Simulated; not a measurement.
# LiIrF6, PBE +U: a self-consistent calculation at fixed positions

Program: an electronic-structure code (development build), plane waves with its own PAW datasets. The cell is disordered. It was generated, and needn't be a real material.

## Input

Lengths are in Å, energies in eV and positions fractional. Keys for the starting density, mixing and convergence are left out.

```yaml
crystal:
  lattice:
    - [5.120474, 0.234649, -0.262848]
    - [-1.176333, 4.551603, -0.486963]
    - [-0.630084, -0.628707, 4.377103]
  atoms:
    - { symbol: Li, position: [0.411606, 0.042707, 0.48904] }
    - { symbol: Ir, position: [0.542737, 0.50836, 0.106487] }
    - { symbol: F, position: [0.770692, 0.802824, 0.756514] }
    - { symbol: F, position: [0.16313, 0.866093, 0.922648] }
    - { symbol: F, position: [0.059856, 0.590762, 0.178124] }
    - { symbol: F, position: [0.868442, 0.10159, 0.168217] }
    - { symbol: F, position: [0.280597, 0.523165, 0.549471] }
    - { symbol: F, position: [0.964199, 0.149316, 0.622187] }
kpoints:
  mp_grid: { grid: [4, 4, 4], shift: [0.0, 0.5, 0.5] }
magnetization:
  spin_polarized: false
scf:
  occupations: { method: fermi_dirac }
  lower_state_search: "off"
hamiltonian:
  pseudopotentials: { kind: paw }
  xc: pbe
  hubbard:
    projectors: all-electron-ortho-atomic
    sites: [{ species: Ir, l: d, u_eff: 2.15 }]
basis:
  ecutwfc: 420
```

## Result

- Free energy: -16970.6149 eV per cell, -2121.3269 eV per atom (its zero depends on the PAW datasets)
- Energy extrapolated to zero smearing: -16970.4614 eV per cell
- Valence electrons: 62
- k-points at the start of the run: 32
- Spin: not polarised

Electrons near each atom are the smooth valence density's integral over a sphere (radii in Å: Li 1.40, Ir 1.40, F 0.96). The spheres may overlap, only waves up to 11 Å⁻¹ are summed, and the values aren't ionic charges.

| Atom | Electrons |
|---|---|
| Li 1 | 2.31 |
| Ir 2 | 15.06 |
| F 3 | 6.46 |
| F 4 | 6.47 |
| F 5 | 6.47 |
| F 6 | 6.44 |
| F 7 | 6.50 |
| F 8 | 6.44 |

Eigenvalues of the Hubbard occupation matrices (for one spin):

- Ir 2 5d: 0.34 0.70 0.81 0.96 0.98

Long-wave Fourier components of the smooth valence density, as the integral over the cell of the density times exp(-iG·r), in electrons:

| h k l | d, Å | Re | Im |
|---|---|---|---|
| 1 0 0 | 4.874 | 4.52 | 0.72 |
| 0 1 0 | 4.484 | -7.34 | 6.20 |
| 0 0 1 | 4.239 | 8.86 | -3.59 |
| 1 -1 0 | 3.805 | 11.7 | 7.70 |
| 1 0 -1 | 3.681 | -4.20 | 0.51 |
| 0 1 -1 | 3.557 | 0.36 | -4.24 |
| 1 1 0 | 2.954 | 15.8 | 4.59 |
| 1 1 -1 | 2.888 | 7.90 | 3.63 |
| 1 0 1 | 2.867 | -1.30 | 7.70 |
| 1 -1 1 | 2.859 | 2.12 | -6.72 |
| 1 -1 -1 | 2.804 | 4.74 | -15.2 |
| 0 1 1 | 2.755 | -6.62 | 15.6 |
| 2 0 0 | 2.437 | 3.73 | -0.38 |
| 2 -1 0 | 2.407 | -13.8 | 16.3 |

This state isn't known to be the ground state.
